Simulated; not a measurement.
# CrF6Mg, PBE: a self-consistent calculation at fixed positions

Program: an electronic-structure code (development build), plane waves with its own PAW datasets. The cell is strained, with displaced atoms. It was generated, and needn't be a real material.

## Input

Lengths are in Å, energies in eV and positions fractional. Keys for the starting density, mixing and convergence are left out.

```yaml
crystal:
  lattice:
    - [5.111205, 0.005694, -0.006605]
    - [-2.550671, 4.432588, -0.000606]
    - [-0.008972, -2.960837, 4.380924]
  atoms:
    - { symbol: Cr, position: [0.006875, 0.00808, 0.002013] }
    - { symbol: F, position: [0.248141, 0.90578, 0.772013] }
    - { symbol: F, position: [0.854035, 0.099013, 0.761579] }
    - { symbol: F, position: [0.651387, 0.504914, 0.761081] }
    - { symbol: F, position: [0.751271, 0.094354, 0.234883] }
    - { symbol: F, position: [0.138785, 0.891544, 0.232335] }
    - { symbol: F, position: [0.335708, 0.475207, 0.231624] }
    - { symbol: Mg, position: [0.497792, 0.004234, 0.499267] }
kpoints:
  mp_grid: { grid: [4, 5, 4], shift: [0.0, 0.0, 0.0] }
magnetization:
  spin_polarized: false
scf:
  occupations: { method: fermi_dirac }
  lower_state_search: "off"
hamiltonian:
  pseudopotentials: { kind: paw }
  xc: pbe
basis:
  ecutwfc: 420
```

## Result

- Free energy: -10157.1630 eV per cell, -1269.6454 eV per atom (its zero depends on the PAW datasets)
- Energy extrapolated to zero smearing: -10156.9822 eV per cell
- Valence electrons: 66
- k-points at the start of the run: 42
- Spin: not polarised

Electrons near each atom are the smooth valence density's integral over a sphere (radii in Å: Cr 1.40, F 0.96, Mg 1.40). The spheres may overlap, only waves up to 11 Å⁻¹ are summed, and the values aren't ionic charges.

| Atom | Electrons |
|---|---|
| Cr 1 | 15.01 |
| F 2 | 6.73 |
| F 3 | 6.73 |
| F 4 | 6.73 |
| F 5 | 6.73 |
| F 6 | 6.74 |
| F 7 | 6.74 |
| Mg 8 | 9.93 |

Long-wave Fourier components of the smooth valence density, as its integral over the cell times exp(-iG·r), in electrons:

| h k l | d, Å | Re | Im |
|---|---|---|---|
| 0 0 1 | 4.378 | 6.70 | -0.13 |
| 0 1 -1 | 4.205 | 4.33 | 0.00 |
| 1 0 0 | 4.196 | 3.92 | -0.63 |
| 1 -1 0 | 4.195 | 4.05 | -0.46 |
| 1 0 -1 | 3.680 | 25.2 | -0.30 |
| 0 1 0 | 3.673 | 25.2 | -1.21 |
| 1 -1 1 | 3.667 | 24.9 | 0.01 |
| 0 1 -2 | 2.641 | 9.20 | -0.51 |
| 1 -1 -1 | 2.639 | 8.76 | 0.25 |
| 1 0 1 | 2.635 | 8.85 | -1.45 |
| 1 1 -1 | 2.562 | 2.28 | -1.54 |
| 1 -2 1 | 2.557 | 1.22 | 1.44 |
| 2 -1 0 | 2.556 | 1.97 | -0.02 |
| 1 0 -2 | 2.263 | 0.97 | -0.24 |

This state isn't known to be the ground state.
